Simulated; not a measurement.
# PbS4CSe, PBE: a self-consistent calculation at fixed positions

Program: an electronic-structure code (development build), plane waves with its own PAW datasets. The cell is a crystal's, with a point defect. It was generated, and needn't be a real material.

## Input

Lengths are in Å, energies in eV and positions fractional. Keys for the starting density, mixing and convergence are left out.

```yaml
crystal:
  lattice:
    - [-0.002167, -0.00219, 4.586785]
    - [6.092692, -6.224897, 2.293423]
    - [5.709279, 5.839319, -2.299168]
  atoms:
    - { symbol: Pb, position: [0.978306, 0.981762, 0.006422] }
    - { symbol: S, position: [0.421376, 0.017382, 0.261293] }
    - { symbol: S, position: [0.553608, 0.268066, 0.986215] }
    - { symbol: S, position: [0.133341, 0.972599, 0.709979] }
    - { symbol: S, position: [0.861014, 0.727659, 0.008458] }
    - { symbol: C, position: [0.750851, 0.495535, 0.491226] }
    - { symbol: Se, position: [0.103065, 0.45382, 0.26647] }
kpoints:
  mp_grid: { grid: [4, 2, 3], shift: [0.0, 0.5, 0.0] }
magnetization:
  spin_polarized: false
scf:
  occupations: { method: fermi_dirac }
  lower_state_search: "off"
hamiltonian:
  pseudopotentials: { kind: paw }
  xc: pbe
basis:
  ecutwfc: 420
```

## Result

- Free energy: -21220.7000 eV per cell, -3031.5286 eV per atom (its zero depends on the PAW datasets)
- Energy extrapolated to zero smearing: -21220.4340 eV per cell
- Valence electrons: 58
- k-points at the start of the run: 12
- Spin: not polarised

Electrons near each atom are the smooth valence density's integral over a sphere (radii in Å: Pb 1.40, S 1.32, C 1.06, Se 1.40). The spheres may overlap, only waves up to 11 Å⁻¹ are summed, and the values aren't ionic charges.

| Atom | Electrons |
|---|---|
| Pb 1 | 11.91 |
| S 2 | 4.92 |
| S 3 | 4.84 |
| S 4 | 4.84 |
| S 5 | 4.97 |
| C 6 | 2.80 |
| Se 7 | 14.39 |

Long-wave Fourier components of the smooth valence density, as its integral over the cell times exp(-iG·r), in electrons:

| h k l | d, Å | Re | Im |
|---|---|---|---|
| 0 1 0 | 8.708 | 3.88 | -2.65 |
| 0 0 1 | 8.163 | 16.3 | -15.5 |
| 0 1 -1 | 6.021 | 18.0 | -11.4 |
| 0 1 1 | 5.892 | 8.64 | 14.7 |
| 0 2 0 | 4.354 | 23.1 | 9.72 |
| 1 1 -1 | 4.288 | 3.44 | -7.52 |
| 1 0 0 | 4.285 | 17.9 | -4.12 |
| 1 0 -1 | 4.276 | 13.5 | 9.53 |
| 1 1 0 | 4.273 | -4.66 | 5.80 |
| 0 0 2 | 4.082 | 0.17 | 1.10 |
| 0 2 -1 | 3.877 | -7.57 | 11.9 |
| 0 2 1 | 3.808 | 2.03 | -10.2 |
| 0 1 -2 | 3.727 | 8.41 | 8.84 |
| 0 1 2 | 3.665 | 12.5 | -0.35 |

This state isn't known to be the ground state.
